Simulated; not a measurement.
# F4Ni4K2Ba2, r2SCAN: a self-consistent calculation at fixed positions

Program: an electronic-structure code (development build), plane waves with its own PAW datasets. The cell is disordered. It was generated, and needn't be a real material.

## Input

Lengths are in Å, energies in eV and positions fractional. Keys for the starting density, mixing and convergence are left out.

```yaml
crystal:
  lattice:
    - [6.247806, -0.339315, -0.821707]
    - [-1.668345, 5.766283, -0.629781]
    - [0.06612, 0.712748, 6.786296]
  atoms:
    - { symbol: F, position: [0.141414, 0.198537, 0.445042] }
    - { symbol: F, position: [0.258666, 0.591801, 0.454543] }
    - { symbol: F, position: [0.772983, 0.281467, 0.745755] }
    - { symbol: F, position: [0.941774, 0.119843, 0.726366] }
    - { symbol: Ni, position: [0.518763, 0.826606, 0.168529] }
    - { symbol: Ni, position: [0.829426, 0.947487, 0.44971] }
    - { symbol: Ni, position: [0.46053, 0.926445, 0.554952] }
    - { symbol: Ni, position: [0.891664, 0.722665, 0.167575] }
    - { symbol: K, position: [0.938056, 0.228464, 0.098616] }
    - { symbol: K, position: [0.529578, 0.35688, 0.328744] }
    - { symbol: Ba, position: [0.382845, 0.318872, 0.81144] }
    - { symbol: Ba, position: [0.053091, 0.710887, 0.767117] }
kpoints:
  mp_grid: { grid: [3, 3, 3], shift: [0.0, 0.5, 0.0] }
magnetization:
  spin_polarized: false
scf:
  occupations: { method: fermi_dirac }
  lower_state_search: "off"
hamiltonian:
  pseudopotentials: { kind: paw }
  xc: r2scan
basis:
  ecutwfc: 500
```

## Result

- Free energy: -41630.3475 eV per cell, -3469.1956 eV per atom (its zero depends on the PAW datasets)
- Energy extrapolated to zero smearing: -41630.1667 eV per cell
- Valence electrons: 138
- k-points at the start of the run: 14
- Spin: not polarised

Electrons near each atom are the smooth valence density's integral over a sphere (radii in Å: F 0.96, Ni 1.38, K 1.40, Ba 1.40). The spheres may overlap, only waves up to 11 Å⁻¹ are summed, and the values aren't ionic charges.

| Atom | Electrons |
|---|---|
| F 1 | 6.72 |
| F 2 | 6.67 |
| F 3 | 6.77 |
| F 4 | 6.79 |
| Ni 5 | 17.22 |
| Ni 6 | 17.48 |
| Ni 7 | 17.25 |
| Ni 8 | 17.29 |
| K 9 | 7.92 |
| K 10 | 7.90 |
| Ba 11 | 7.38 |
| Ba 12 | 7.40 |

Long-wave Fourier components of the smooth valence density, as its integral over the cell times exp(-iG·r), in electrons:

| h k l | d, Å | Re | Im |
|---|---|---|---|
| 0 0 1 | 6.762 | -22.9 | -16.4 |
| 1 0 0 | 5.943 | 0.28 | 17.3 |
| 0 1 0 | 5.729 | 27.2 | 17.7 |
| 1 -1 0 | 4.982 | 1.36 | 21.5 |
| 1 0 -1 | 4.794 | -3.90 | 1.74 |
| 0 1 -1 | 4.479 | -46.2 | 2.40 |
| 0 1 1 | 4.270 | 4.47 | 2.04 |
| 1 0 1 | 4.193 | 19.4 | 11.0 |
| 1 -1 -1 | 4.153 | -4.73 | 0.89 |
| 1 -1 1 | 3.882 | 5.11 | -28.9 |
| 1 1 0 | 3.597 | -10.5 | 5.41 |
| 0 0 2 | 3.381 | -2.41 | -17.2 |
| 1 1 -1 | 3.334 | -4.59 | -25.9 |
| 1 0 -2 | 3.124 | -13.0 | -16.0 |

This state isn't known to be the ground state.
